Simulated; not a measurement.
# Bi2Mg2K, PBE: a self-consistent calculation at fixed positions

Program: an electronic-structure code (development build), plane waves with its own PAW datasets. The cell is a known structure type with other elements put in, at an estimated volume. It was generated, and needn't be a real material.

## Input

Lengths are in Å, energies in eV and positions fractional. Keys for the starting density, mixing and convergence are left out.

```yaml
crystal:
  lattice:
    - [2.443089, 4.231551, 0.0]
    - [-2.443089, 4.231551, 0.0]
    - [0.0, 0.0, 8.264276]
  atoms:
    - { symbol: Bi, position: [0.3333, 0.3334, 0.2641] }
    - { symbol: Bi, position: [0.6667, 0.6666, 0.7359] }
    - { symbol: Mg, position: [0.3333, 0.3334, 0.6274] }
    - { symbol: Mg, position: [0.6667, 0.6666, 0.3726] }
    - { symbol: K, position: [0.0, 0.0, 0.0] }
kpoints:
  mp_grid: { grid: [4, 4, 2], shift: [0.0, 0.0, 0.5] }
magnetization:
  spin_polarized: false
scf:
  occupations: { method: fermi_dirac, width: 0.0106 }
  lower_state_search: "off"
hamiltonian:
  pseudopotentials: { kind: paw }
  xc: pbe
basis:
  ecutwfc: 420
```

## Result

- Free energy: -30179.8173 eV per cell, -6035.9635 eV per atom (its zero depends on the PAW datasets)
- Energy extrapolated to zero smearing: -30179.8162 eV per cell
- Valence electrons: 59
- k-points at the start of the run: 10
- Spin: not polarised

Electrons near each atom are the smooth valence density's integral over a sphere (radii in Å: Bi 1.40, Mg 1.40, K 1.40). The spheres may overlap, only waves up to 11 Å⁻¹ are summed, and the values aren't ionic charges.

| Atom | Electrons |
|---|---|
| Bi 1 | 12.95 |
| Bi 2 | 12.95 |
| Mg 3 | 8.83 |
| Mg 4 | 8.83 |
| K 5 | 7.85 |

Long-wave Fourier components of the smooth valence density, as its integral over the cell times exp(-iG·r), in electrons:

| h k l | d, Å | Re | Im |
|---|---|---|---|
| 0 0 1 | 8.264 | -7.34 | 0.00 |
| 0 1 0 | 4.232 | -12.3 | 0.00 |
| 1 1 0 | 4.232 | -12.3 | 0.00 |
| 1 0 0 | 4.232 | -12.3 | 0.00 |
| 0 0 2 | 4.132 | -14.8 | 0.00 |
| 0 1 1 | 3.767 | 4.93 | 0.00 |
| 0 1 -1 | 3.767 | 19.6 | 0.00 |
| 1 0 1 | 3.767 | 4.92 | 0.00 |
| 1 0 -1 | 3.767 | 19.6 | 0.00 |
| 1 1 1 | 3.767 | 19.6 | 0.00 |
| 1 1 -1 | 3.767 | 4.92 | 0.00 |
| 0 1 2 | 2.956 | 3.06 | 0.00 |
| 0 1 -2 | 2.956 | 22.6 | 0.00 |
| 1 0 2 | 2.956 | 3.05 | 0.00 |

This state isn't known to be the ground state.
